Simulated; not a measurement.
# Ti2Ni2O8, PBE +U: a self-consistent calculation at fixed positions

Program: an electronic-structure code (development build), plane waves with its own PAW datasets. The cell is a known structure type with other elements put in, at an estimated volume. It was generated, and needn't be a real material.

## Input

Lengths are in Å, energies in eV and positions fractional. Keys for the starting density, mixing and convergence are left out.

```yaml
crystal:
  lattice:
    - [2.80007645, 4.11544148, 0.0]
    - [2.80007645, -4.11544148, 0.0]
    - [0.0, 0.0, -6.08112651]
  atoms:
    - { symbol: Ti, position: [0.0, 0.0, 0.0], spin: 1.0 }
    - { symbol: Ti, position: [0.0, 0.0, 0.5], spin: 1.0 }
    - { symbol: Ni, position: [0.3599, 0.6401, 0.75], spin: 2.0 }
    - { symbol: Ni, position: [0.6401, 0.3599, 0.25], spin: 2.0 }
    - { symbol: O, position: [0.2413, 0.7587, 0.9676], spin: 0.0 }
    - { symbol: O, position: [0.7587, 0.2413, 0.4676], spin: 0.0 }
    - { symbol: O, position: [0.7587, 0.2413, 0.0324], spin: 0.0 }
    - { symbol: O, position: [0.2413, 0.7587, 0.5324], spin: 0.0 }
    - { symbol: O, position: [0.2154, 0.2552, 0.75], spin: 0.0 }
    - { symbol: O, position: [0.7846, 0.7448, 0.25], spin: 0.0 }
    - { symbol: O, position: [0.2552, 0.2154, 0.25], spin: 0.0 }
    - { symbol: O, position: [0.7448, 0.7846, 0.75], spin: 0.0 }
kpoints:
  mp_grid: { grid: [4, 4, 3], shift: [0.0, 0.0, 0.5] }
magnetization:
  spin_polarized: true
scf:
  occupations: { method: fermi_dirac }
hamiltonian:
  pseudopotentials: { kind: paw }
  xc: pbe
  hubbard:
    projectors: all-electron-ortho-atomic
    sites:
      - { species: Ni, l: d, u_eff: 3.88 }
      - { species: Ti, l: d, u_eff: 3.07 }
basis:
  ecutwfc: 420
```

## Result

- Free energy: -21206.2933 eV per cell, -1767.1911 eV per atom (its zero depends on the PAW datasets)
- Energy extrapolated to zero smearing: -21206.1935 eV per cell
- Valence electrons: 108
- k-points at the start of the run: 14
- Spin: collinear
- Total spin moment of the cell: about 4.8 μB

Electrons near each atom are the smooth valence density's integral over a sphere (radii in Å: Ti 1.40, Ni 1.38, O 0.95). The spheres may overlap, only waves up to 11 Å⁻¹ are summed, and the values aren't ionic charges. The spin moments are the program's own, from other spheres that don't overlap.

| Atom | Electrons | Spin moment, μB |
|---|---|---|
| Ti 1 | 11.46 | 0.10 |
| Ti 2 | 11.46 | 0.10 |
| Ni 3 | 19.80 | 1.41 |
| Ni 4 | 19.80 | 1.41 |
| O 5 | 5.69 | 0.17 |
| O 6 | 5.69 | 0.17 |
| O 7 | 5.69 | 0.17 |
| O 8 | 5.69 | 0.17 |
| O 9 | 5.74 | 0.11 |
| O 10 | 5.74 | 0.11 |
| O 11 | 5.74 | 0.11 |
| O 12 | 5.74 | 0.11 |

Long-wave Fourier components of the smooth valence density, as its integral over the cell times exp(-iG·r), in electrons:

| h k l | d, Å | Re | Im |
|---|---|---|---|
| 0 1 0 | 4.630 | 1.70 | 0.00 |
| 1 0 0 | 4.630 | 1.70 | 0.00 |
| 1 -1 0 | 4.115 | 11.0 | 0.00 |
| 0 1 1 | 3.684 | -26.0 | 0.00 |
| 0 1 -1 | 3.684 | 26.0 | 0.00 |
| 1 0 1 | 3.684 | 26.0 | 0.00 |
| 1 0 -1 | 3.684 | -26.0 | 0.00 |
| 1 -1 1 | 3.408 | -31.8 | 0.00 |
| 1 -1 -1 | 3.408 | 31.8 | 0.00 |
| 0 0 2 | 3.041 | -14.2 | 0.00 |
| 1 1 0 | 2.800 | 39.2 | 0.00 |
| 0 1 2 | 2.542 | 27.3 | 0.00 |
| 0 1 -2 | 2.542 | 27.3 | 0.00 |
| 1 0 2 | 2.542 | 27.3 | 0.00 |

This state isn't known to be the ground state.
